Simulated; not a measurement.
# Na4C2, a composed functional: a self-consistent calculation at fixed positions

Program: an electronic-structure code (development build), plane waves with its own PAW datasets. The cell is a known structure type with other elements put in, at an estimated volume. It was generated, and needn't be a real material.

## Input

Lengths are in Å, energies in eV and positions fractional. Keys for the starting density, mixing and convergence are left out.

```yaml
crystal:
  lattice:
    - [3.502824, 0.0, 0.0]
    - [0.0, 5.376542, 0.0]
    - [0.0, 0.0, 5.284888]
  atoms:
    - { symbol: Na, position: [0.0, 0.347, 0.258] }
    - { symbol: Na, position: [0.5, 0.153, 0.758] }
    - { symbol: Na, position: [0.0, 0.653, 0.742] }
    - { symbol: Na, position: [0.5, 0.847, 0.242] }
    - { symbol: C, position: [0.0, 0.0, 0.0] }
    - { symbol: C, position: [0.5, 0.5, 0.5] }
kpoints:
  mp_grid: { grid: [5, 4, 4], shift: [0.0, 0.5, 0.0] }
magnetization:
  spin_polarized: false
scf:
  occupations: { method: gaussian, width: 0.0887 }
  lower_state_search: "off"
hamiltonian:
  pseudopotentials: { kind: paw }
  xc: { exchange: r2scan, correlation: pbesol }
basis:
  ecutwfc: 500
```

## Result

- Free energy: -6457.2448 eV per cell, -1076.2075 eV per atom (its zero depends on the PAW datasets)
- Energy extrapolated to zero smearing: -6457.2190 eV per cell
- Valence electrons: 44
- k-points at the start of the run: 18
- Spin: not polarised

Electrons near each atom are the smooth valence density's integral over a sphere (radii in Å: Na 1.40, C 1.06). The spheres may overlap, only waves up to 11 Å⁻¹ are summed, and the values aren't ionic charges.

| Atom | Electrons |
|---|---|
| Na 1 | 8.58 |
| Na 2 | 8.58 |
| Na 3 | 8.58 |
| Na 4 | 8.58 |
| C 5 | 3.37 |
| C 6 | 3.37 |

Long-wave Fourier components of the smooth valence density, as its integral over the cell times exp(-iG·r), in electrons:

| h k l | d, Å | Re | Im |
|---|---|---|---|
| 0 1 1 | 3.769 | 6.91 | 0.00 |
| 0 1 -1 | 3.769 | 6.91 | 0.00 |
| 1 1 0 | 2.935 | -10.4 | 0.00 |
| 1 -1 0 | 2.935 | -10.4 | 0.00 |
| 1 0 1 | 2.920 | 3.31 | 0.00 |
| 1 0 -1 | 2.920 | 3.31 | 0.00 |
| 0 2 0 | 2.688 | -4.93 | 0.00 |
| 0 0 2 | 2.642 | -21.4 | 0.00 |
| 1 1 1 | 2.566 | -20.4 | 0.00 |
| 1 1 -1 | 2.566 | 20.4 | 0.00 |
| 1 -1 1 | 2.566 | 20.4 | 0.00 |
| 1 -1 -1 | 2.566 | -20.4 | 0.00 |
| 0 2 1 | 2.396 | 22.5 | 0.00 |
| 0 2 -1 | 2.396 | -22.5 | 0.00 |

This state isn't known to be the ground state.
